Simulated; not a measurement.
# La4Cu4Mg2, RPBE: a self-consistent calculation at fixed positions

Program: an electronic-structure code (development build), plane waves with its own PAW datasets. The cell is a known structure type with other elements put in, at an estimated volume. It was generated, and needn't be a real material.

## Input

Lengths are in Å, energies in eV and positions fractional. Keys for the starting density, mixing and convergence are left out.

```yaml
crystal:
  lattice:
    - [7.933398, 0.0, 0.0]
    - [0.0, 7.933398, 0.0]
    - [0.0, 0.0, 3.891437]
  atoms:
    - { symbol: La, position: [0.17159, 0.67159, 0.5] }
    - { symbol: La, position: [0.32841, 0.17159, 0.5] }
    - { symbol: La, position: [0.82841, 0.32841, 0.5] }
    - { symbol: La, position: [0.67159, 0.82841, 0.5] }
    - { symbol: Cu, position: [0.37839, 0.87839, 0.0] }
    - { symbol: Cu, position: [0.12161, 0.37839, 0.0] }
    - { symbol: Cu, position: [0.62161, 0.12161, 0.0] }
    - { symbol: Cu, position: [0.87839, 0.62161, 0.0] }
    - { symbol: Mg, position: [0.0, 0.0, 0.0] }
    - { symbol: Mg, position: [0.5, 0.5, 0.0] }
kpoints:
  mp_grid: { grid: [3, 3, 5], shift: [0.5, 0.5, 0.5] }
magnetization:
  spin_polarized: false
scf:
  occupations: { method: fermi_dirac }
  lower_state_search: "off"
hamiltonian:
  pseudopotentials: { kind: paw }
  xc: rpbe
basis:
  ecutwfc: 420
```

## Result

- Free energy: -55415.8664 eV per cell, -5541.5866 eV per atom (its zero depends on the PAW datasets)
- Energy extrapolated to zero smearing: -55415.6964 eV per cell
- Valence electrons: 140
- k-points at the start of the run: 9
- Spin: not polarised

Electrons near each atom are the smooth valence density's integral over a sphere (radii in Å: La 1.40, Cu 1.40, Mg 1.40). The spheres may overlap, only waves up to 11 Å⁻¹ are summed, and the values aren't ionic charges.

| Atom | Electrons |
|---|---|
| La 1 | 8.25 |
| La 2 | 8.25 |
| La 3 | 8.25 |
| La 4 | 8.25 |
| Cu 5 | 18.46 |
| Cu 6 | 18.46 |
| Cu 7 | 18.46 |
| Cu 8 | 18.46 |
| Mg 9 | 8.88 |
| Mg 10 | 8.88 |

Long-wave Fourier components of the smooth valence density, as its integral over the cell times exp(-iG·r), in electrons:

| h k l | d, Å | Re | Im |
|---|---|---|---|
| 1 1 0 | 5.610 | -25.9 | 0.00 |
| 1 -1 0 | 5.610 | -25.9 | 0.00 |
| 0 2 0 | 3.967 | 5.68 | 0.00 |
| 2 0 0 | 3.967 | 5.68 | 0.00 |
| 0 0 1 | 3.891 | 57.1 | 0.00 |
| 1 2 0 | 3.548 | 28.1 | 0.00 |
| 1 -2 0 | 3.548 | -28.1 | 0.00 |
| 2 1 0 | 3.548 | -28.1 | 0.00 |
| 2 -1 0 | 3.548 | 28.1 | 0.00 |
| 1 1 1 | 3.197 | -12.7 | 0.00 |
| 1 1 -1 | 3.197 | -12.7 | 0.00 |
| 1 -1 1 | 3.197 | -12.7 | 0.00 |
| 1 -1 -1 | 3.197 | -12.7 | 0.00 |
| 2 2 0 | 2.805 | 18.1 | 0.00 |

This state isn't known to be the ground state.
